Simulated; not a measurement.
# B2N3Rh3Ni2, PBE: a self-consistent calculation at fixed positions

Program: an electronic-structure code (development build), plane waves with its own PAW datasets. The cell is a known structure type with other elements put in, then strained and with its atoms displaced. It was generated, and needn't be a real material.

## Input

Lengths are in Å, energies in eV and positions fractional. Keys for the starting density, mixing and convergence are left out.

```yaml
crystal:
  lattice:
    - [-0.01132, 3.158623, 0.022847]
    - [3.08282, -0.01132, 0.08547]
    - [1.293743, 1.50896, -8.756263]
  atoms:
    - { symbol: B, position: [0.183134, 0.191044, 0.610966] }
    - { symbol: B, position: [0.797711, 0.807703, 0.395335] }
    - { symbol: "N", position: [0.109345, 0.093656, 0.770631] }
    - { symbol: "N", position: [0.878593, 0.875379, 0.228837] }
    - { symbol: Rh, position: [0.367989, 0.384046, 0.25373] }
    - { symbol: Rh, position: [0.630725, 0.621612, 0.74408] }
    - { symbol: "N", position: [0.496553, 0.495799, 0.999086] }
    - { symbol: Rh, position: [0.982907, 0.005019, 0.001269] }
    - { symbol: Ni, position: [0.249164, 0.739677, 0.503629] }
    - { symbol: Ni, position: [0.754633, 0.261478, 0.498331] }
kpoints:
  mp_grid: { grid: [6, 6, 2], shift: [0.5, 0.5, 0.5] }
magnetization:
  spin_polarized: false
scf:
  occupations: { method: fermi_dirac }
  lower_state_search: "off"
hamiltonian:
  pseudopotentials: { kind: paw }
  xc: pbe
basis:
  ecutwfc: 420
```

## Result

- Free energy: -32344.9888 eV per cell, -3234.4989 eV per atom (its zero depends on the PAW datasets)
- Energy extrapolated to zero smearing: -32344.9098 eV per cell
- Valence electrons: 108
- k-points at the start of the run: 36
- Spin: not polarised

Electrons near each atom are the smooth valence density's integral over a sphere (radii in Å: B 1.15, N 1.02, Rh 1.40, Ni 1.38). The spheres may overlap, only waves up to 11 Å⁻¹ are summed, and the values aren't ionic charges.

| Atom | Electrons |
|---|---|
| B 1 | 4.64 |
| B 2 | 4.57 |
| N 3 | 5.16 |
| N 4 | 5.11 |
| Rh 5 | 16.48 |
| Rh 6 | 16.52 |
| N 7 | 4.76 |
| Rh 8 | 16.56 |
| Ni 9 | 19.80 |
| Ni 10 | 19.81 |

Long-wave Fourier components of the smooth valence density, as its integral over the cell times exp(-iG·r), in electrons:

| h k l | d, Å | Re | Im |
|---|---|---|---|
| 0 0 1 | 8.800 | -17.9 | 0.19 |
| 0 0 2 | 4.400 | 14.9 | -0.98 |
| 1 0 0 | 3.117 | -0.80 | 1.30 |
| 1 0 1 | 3.101 | -2.15 | 1.07 |
| 0 1 0 | 3.062 | -4.14 | 0.37 |
| 0 1 1 | 3.005 | 0.40 | 0.09 |
| 0 0 3 | 2.933 | -12.6 | 0.26 |
| 1 0 -1 | 2.798 | 15.5 | 0.77 |
| 0 1 -1 | 2.791 | 17.7 | -1.03 |
| 1 0 2 | 2.764 | 15.3 | 0.89 |
| 0 1 2 | 2.667 | 15.2 | -0.92 |
| 0 1 -2 | 2.384 | 12.2 | -0.95 |
| 1 0 -2 | 2.368 | 14.7 | 0.95 |
| 1 0 3 | 2.333 | 14.7 | 0.64 |

This state isn't known to be the ground state.
